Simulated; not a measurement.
# Y2K2S4, r2SCAN: a self-consistent calculation at fixed positions

Program: an electronic-structure code (development build), plane waves with its own PAW datasets. The cell is strained, with displaced atoms. It was generated, and needn't be a real material. It carries a charge of -1 e.

## Input

Lengths are in Å, energies in eV and positions fractional. Keys for the starting density, mixing and convergence are left out.

```yaml
crystal:
  lattice:
    - [6.104218, 3.593632, -0.023103]
    - [-2.004479, 3.541219, 0.014627]
    - [2.000521, 1.20876, 7.095512]
  atoms:
    - { symbol: "Y", position: [0.010492, 0.48752, 0.438037] }
    - { symbol: "Y", position: [0.49821, 0.054065, 0.49252] }
    - { symbol: K, position: [0.997334, 0.928606, 0.028443] }
    - { symbol: K, position: [0.478633, 0.55697, 0.010744] }
    - { symbol: S, position: [0.318485, 0.511919, 0.70975] }
    - { symbol: S, position: [0.75084, 0.936557, 0.703493] }
    - { symbol: S, position: [0.199042, 0.037579, 0.350173] }
    - { symbol: S, position: [0.723734, 0.532644, 0.241773] }
kpoints:
  mp_grid: { grid: [3, 5, 3], shift: [0.5, 0.5, 0.5] }
magnetization:
  spin_polarized: false
scf:
  occupations: { method: fermi_dirac, width: 0.1197 }
  lower_state_search: "off"
hamiltonian:
  pseudopotentials: { kind: paw }
  xc: r2scan
total_charge: -1
basis:
  ecutwfc: 500
```

## Result

- Free energy: -14433.5046 eV per cell, -1804.1881 eV per atom (its zero depends on the PAW datasets)
- Energy extrapolated to zero smearing: -14433.4257 eV per cell
- Valence electrons: 65
- k-points at the start of the run: 23
- Spin: not polarised

Electrons near each atom are the smooth valence density's integral over a sphere (radii in Å: Y 1.40, K 1.40, S 1.32). The spheres may overlap, only waves up to 11 Å⁻¹ are summed, and the values aren't ionic charges.

| Atom | Electrons |
|---|---|
| Y 1 | 9.15 |
| Y 2 | 8.93 |
| K 3 | 7.95 |
| K 4 | 7.95 |
| S 5 | 5.46 |
| S 6 | 5.37 |
| S 7 | 5.74 |
| S 8 | 5.47 |

Long-wave Fourier components of the smooth valence density, as the integral over the cell of the density times exp(-iG·r), in electrons:

| h k l | d, Å | Re | Im |
|---|---|---|---|
| 0 0 1 | 7.103 | -8.03 | -5.12 |
| 1 0 0 | 6.734 | -1.29 | -0.84 |
| 1 0 1 | 5.880 | 0.59 | -3.68 |
| 1 0 -1 | 4.271 | -0.19 | 7.28 |
| 0 1 0 | 4.069 | -1.07 | 3.79 |
| 1 0 2 | 3.641 | 3.69 | 0.82 |
| 0 0 2 | 3.551 | 11.2 | 1.46 |
| 0 1 1 | 3.542 | -3.84 | 9.02 |
| 0 1 -1 | 3.519 | -1.44 | 5.09 |
| 1 1 0 | 3.504 | -0.79 | 2.54 |
| 2 0 1 | 3.489 | -3.16 | -1.20 |
| 1 -1 0 | 3.461 | 4.05 | -0.61 |
| 1 1 1 | 3.375 | 10.1 | 1.11 |
| 2 0 0 | 3.367 | 11.7 | 0.45 |

This state isn't known to be the ground state.
